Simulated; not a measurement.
# HoGe3, a composed functional: a self-consistent calculation at fixed positions

Program: an electronic-structure code (development build), plane waves with its own PAW datasets. The cell is a known structure type with other elements put in, at an estimated volume. It was generated, and needn't be a real material.

## Input

Lengths are in Å, energies in eV and positions fractional. Keys for the starting density, mixing and convergence are left out.

```yaml
crystal:
  lattice:
    - [4.288235, 0.0, 0.0]
    - [0.0, 4.288235, 0.0]
    - [0.0, 0.0, 4.288235]
  atoms:
    - { symbol: Ho, position: [0.0, 0.0, 0.0] }
    - { symbol: Ge, position: [0.0, 0.5, 0.5] }
    - { symbol: Ge, position: [0.5, 0.0, 0.5] }
    - { symbol: Ge, position: [0.5, 0.5, 0.0] }
kpoints:
  mp_grid: { grid: [3, 3, 3], shift: [0, 0, 0] }
magnetization:
  spin_polarized: false
scf:
  occupations: { method: fermi_dirac }
hamiltonian:
  pseudopotentials: { kind: paw }
  xc:
    exchange: pbe
    correlation: pbe
    exx: { coeff: 0.476, omega: 0.119 }
basis:
  ecutwfc: 420
```

## Result

The hybrid ran on the mesh above. Its free energy and density were then corrected to a 4×4×4 mesh, by adding the change that a PBE run showed between the two meshes.

- Free energy: -24206.6137 eV per cell, -6051.6534 eV per atom (its zero depends on the PAW datasets)
- Valence electrons: 63
- Spin: not polarised

Electrons near each atom are the smooth valence density's integral over a sphere (radii in Å: Ho 1.40, Ge 1.40). The spheres may overlap, only waves up to 11 Å⁻¹ are summed, and the values aren't ionic charges.

| Atom | Electrons |
|---|---|
| Ho 1 | 18.85 |
| Ge 2 | 12.85 |
| Ge 3 | 12.85 |
| Ge 4 | 12.87 |

Long-wave Fourier components of the smooth valence density, as the integral over the cell of the density times exp(-iG·r), in electrons:

| h k l | d, Å | Re | Im |
|---|---|---|---|
| 0 0 1 | 4.288 | 5.01 | 0.00 |
| 0 1 0 | 4.288 | 4.97 | 0.00 |
| 1 0 0 | 4.288 | 4.97 | 0.00 |
| 0 1 1 | 3.032 | 3.68 | 0.00 |
| 0 1 -1 | 3.032 | 3.68 | 0.00 |
| 1 0 1 | 3.032 | 3.68 | 0.00 |
| 1 0 -1 | 3.032 | 3.68 | 0.00 |
| 1 1 0 | 3.032 | 3.68 | 0.00 |
| 1 -1 0 | 3.032 | 3.66 | 0.00 |
| 1 1 1 | 2.476 | 37.1 | 0.00 |
| 1 1 -1 | 2.476 | 37.1 | 0.00 |
| 1 -1 1 | 2.476 | 37.0 | 0.00 |
| 1 -1 -1 | 2.476 | 37.0 | 0.00 |
| 0 0 2 | 2.144 | 33.0 | 0.00 |

This state isn't known to be the ground state. Spin polarisation was switched off, and a magnetic state may lie much lower.
